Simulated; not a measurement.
# B2Ru3Sm, PBE: a self-consistent calculation at fixed positions

Program: an electronic-structure code (development build), plane waves with its own PAW datasets. The cell matches entry 1510820 of the Crystallography Open Database, at 1.032 times its volume per atom.

## Input

Lengths are in Å, energies in eV and positions fractional. Keys for the starting density, mixing and convergence are left out.

```yaml
crystal:
  lattice:
    - [5.593798, 0.0, 0.0]
    - [-2.796899, 4.844374, 0.0]
    - [0.0, 0.0, 3.02829]
  atoms:
    - { symbol: B, position: [0.3333, 0.6667, 0.0] }
    - { symbol: B, position: [0.6666, 0.3333, 0.0] }
    - { symbol: Ru, position: [0.5, 0.0, 0.5] }
    - { symbol: Ru, position: [0.5, 0.5, 0.5] }
    - { symbol: Ru, position: [0.0, 0.5, 0.5] }
    - { symbol: Sm, position: [0.0, 0.0, 0.0] }
kpoints:
  mp_grid: { grid: [4, 4, 6], shift: [0.0, 0.0, 0.0] }
magnetization:
  spin_polarized: false
scf:
  occupations: { method: fermi_dirac }
  lower_state_search: "off"
hamiltonian:
  pseudopotentials: { kind: paw }
  xc: pbe
basis:
  ecutwfc: 420
```

## Result

- Free energy: -26190.8131 eV per cell, -4365.1355 eV per atom (its zero depends on the PAW datasets)
- Energy extrapolated to zero smearing: -26190.4622 eV per cell
- Valence electrons: 70
- k-points at the start of the run: 28
- Spin: not polarised

Electrons near each atom are the smooth valence density's integral over a sphere (radii in Å: B 1.15, Ru 1.40, Sm 1.40). The spheres may overlap, only waves up to 11 Å⁻¹ are summed, and the values aren't ionic charges.

| Atom | Electrons |
|---|---|
| B 1 | 3.08 |
| B 2 | 3.08 |
| Ru 3 | 15.41 |
| Ru 4 | 15.41 |
| Ru 5 | 15.41 |
| Sm 6 | 13.79 |

Long-wave Fourier components of the smooth valence density, as its integral over the cell times exp(-iG·r), in electrons:

| h k l | d, Å | Re | Im |
|---|---|---|---|
| 0 1 0 | 4.844 | -3.02 | 0.00 |
| 1 0 0 | 4.844 | -3.02 | 0.00 |
| 1 -1 0 | 4.844 | -3.02 | 0.00 |
| 0 0 1 | 3.028 | -17.6 | 0.00 |
| 1 1 0 | 2.797 | 1.29 | 0.00 |
| 1 -2 0 | 2.797 | 1.29 | 0.00 |
| 2 -1 0 | 2.797 | 1.29 | 0.00 |
| 0 1 1 | 2.568 | 14.4 | 0.00 |
| 0 1 -1 | 2.568 | 14.4 | 0.00 |
| 1 0 1 | 2.568 | 14.4 | 0.00 |
| 1 0 -1 | 2.568 | 14.4 | 0.00 |
| 1 -1 1 | 2.568 | 14.4 | 0.00 |
| 1 -1 -1 | 2.568 | 14.4 | 0.00 |
| 0 2 0 | 2.422 | 28.6 | 0.00 |

This state isn't known to be the ground state.
